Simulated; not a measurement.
# Ba6O18Na3Os3, a composed functional: a self-consistent calculation at fixed positions

Program: an electronic-structure code (development build), plane waves with its own PAW datasets. The cell is a slab in vacuum. It was generated, and needn't be a real material.

## Input

Lengths are in Å, energies in eV and positions fractional. Keys for the starting density, mixing and convergence are left out.

```yaml
crystal:
  lattice:
    - [5.967043, 0.0, 0.0]
    - [-0.033425, 6.01993, 0.0]
    - [0.0, 0.0, 27.80719329]
  atoms:
    - { symbol: Ba, position: [0.909866, 0.607373, 0.383858] }
    - { symbol: Ba, position: [0.429977, 0.118126, 0.53544918] }
    - { symbol: Ba, position: [0.948229, 0.615945, 0.6875389] }
    - { symbol: Ba, position: [0.407032, 0.126358, 0.38189834] }
    - { symbol: Ba, position: [0.917707, 0.62301, 0.53574447] }
    - { symbol: Ba, position: [0.446703, 0.118115, 0.68893405] }
    - { symbol: O, position: [0.903597, 0.123141, 0.37393467] }
    - { symbol: O, position: [0.423187, 0.621112, 0.52692944] }
    - { symbol: O, position: [0.948097, 0.128279, 0.68236401] }
    - { symbol: O, position: [0.113629, 0.333077, 0.30707683] }
    - { symbol: O, position: [0.632156, 0.846412, 0.45875698] }
    - { symbol: O, position: [0.161619, 0.352351, 0.61222421] }
    - { symbol: O, position: [0.397994, 0.616244, 0.3876454] }
    - { symbol: O, position: [0.93509, 0.12515, 0.54402337] }
    - { symbol: O, position: [0.453331, 0.625777, 0.6943237] }
    - { symbol: O, position: [0.665033, 0.885661, 0.3056763] }
    - { symbol: O, position: [0.180251, 0.395587, 0.45922944] }
    - { symbol: O, position: [0.70799, 0.898455, 0.60952287] }
    - { symbol: O, position: [0.6612, 0.332065, 0.30607437] }
    - { symbol: O, position: [0.177315, 0.832833, 0.45932148] }
    - { symbol: O, position: [0.707998, 0.340918, 0.61151244] }
    - { symbol: O, position: [0.125524, 0.872512, 0.30606823] }
    - { symbol: O, position: [0.643961, 0.388515, 0.45907604] }
    - { symbol: O, position: [0.158043, 0.896092, 0.6113974] }
    - { symbol: Na, position: [0.382695, 0.624939, 0.30924434] }
    - { symbol: Na, position: [0.920076, 0.1235, 0.46062076] }
    - { symbol: Na, position: [0.434496, 0.632431, 0.61297586] }
    - { symbol: Os, position: [0.907466, 0.122064, 0.30814295] }
    - { symbol: Os, position: [0.404542, 0.619885, 0.45822852] }
    - { symbol: Os, position: [0.933225, 0.118814, 0.61082982] }
kpoints:
  mp_grid: { grid: [3, 3, 1], shift: [0.0, 0.5, 0.0] }
magnetization:
  spin_polarized: false
scf:
  occupations: { method: fermi_dirac, width: 0.0855 }
  lower_state_search: "off"
hamiltonian:
  pseudopotentials: { kind: paw }
  xc:
    exchange: { pbe: { weight: 1.0, kappa: 0.962, mu: 0.2435 } }
    correlation: lda
efield:
  axis: 3
  dipole_correction: true
  amplitude: -0.276
basis:
  ecutwfc: 420
```

## Result

- Free energy: -85705.6037 eV per cell, -2856.8535 eV per atom (its zero depends on the PAW datasets)
- Energy extrapolated to zero smearing: -85705.3851 eV per cell
- Valence electrons: 243
- k-points at the start of the run: 5
- Spin: not polarised

Electrons near each atom are the smooth valence density's integral over a sphere (radii in Å: Ba 1.40, O 0.95, Na 1.40, Os 1.40). The spheres may overlap, only waves up to 11 Å⁻¹ are summed, and the values aren't ionic charges.

| Atom | Electrons |
|---|---|
| Ba 1 | 7.34 |
| Ba 2 | 7.34 |
| Ba 3 | 7.31 |
| Ba 4 | 7.33 |
| Ba 5 | 7.34 |
| Ba 6 | 7.31 |
| O 7 | 5.73 |
| O 8 | 5.70 |
| O 9 | 5.65 |
| O 10 | 5.74 |
| O 11 | 5.70 |
| O 12 | 5.68 |
| O 13 | 5.68 |
| O 14 | 5.75 |
| O 15 | 5.50 |
| O 16 | 5.55 |
| O 17 | 5.72 |
| O 18 | 5.73 |
| O 19 | 5.59 |
| O 20 | 5.73 |
| O 21 | 5.71 |
| O 22 | 5.58 |
| O 23 | 5.67 |
| O 24 | 5.71 |
| Na 25 | 8.51 |
| Na 26 | 8.50 |
| Na 27 | 8.53 |
| Os 28 | 15.60 |
| Os 29 | 15.72 |
| Os 30 | 15.84 |

Long-wave Fourier components of the smooth valence density, as the integral over the cell of the density times exp(-iG·r), in electrons:

| h k l | d, Å | Re | Im |
|---|---|---|---|
| 0 0 1 | 27.807 | -168 | -11.6 |
| 0 0 2 | 13.904 | 22.3 | 3.58 |
| 0 0 3 | 9.269 | 53.1 | 13.3 |
| 0 0 4 | 6.952 | -22.6 | -10.1 |
| 0 1 0 | 6.020 | 5.54 | -5.75 |
| 1 0 0 | 5.967 | 8.67 | 2.08 |
| 0 1 1 | 5.884 | -0.79 | 1.23 |
| 0 1 -1 | 5.884 | 0.16 | 0.65 |
| 1 0 1 | 5.834 | -2.83 | 0.65 |
| 1 0 -1 | 5.834 | -2.45 | 1.48 |
| 0 0 5 | 5.561 | -27.3 | -20.7 |
| 0 1 2 | 5.524 | -14.6 | 0.93 |
| 0 1 -2 | 5.524 | -4.46 | 16.0 |
| 1 0 2 | 5.483 | -4.78 | -14.0 |

This state isn't known to be the ground state.
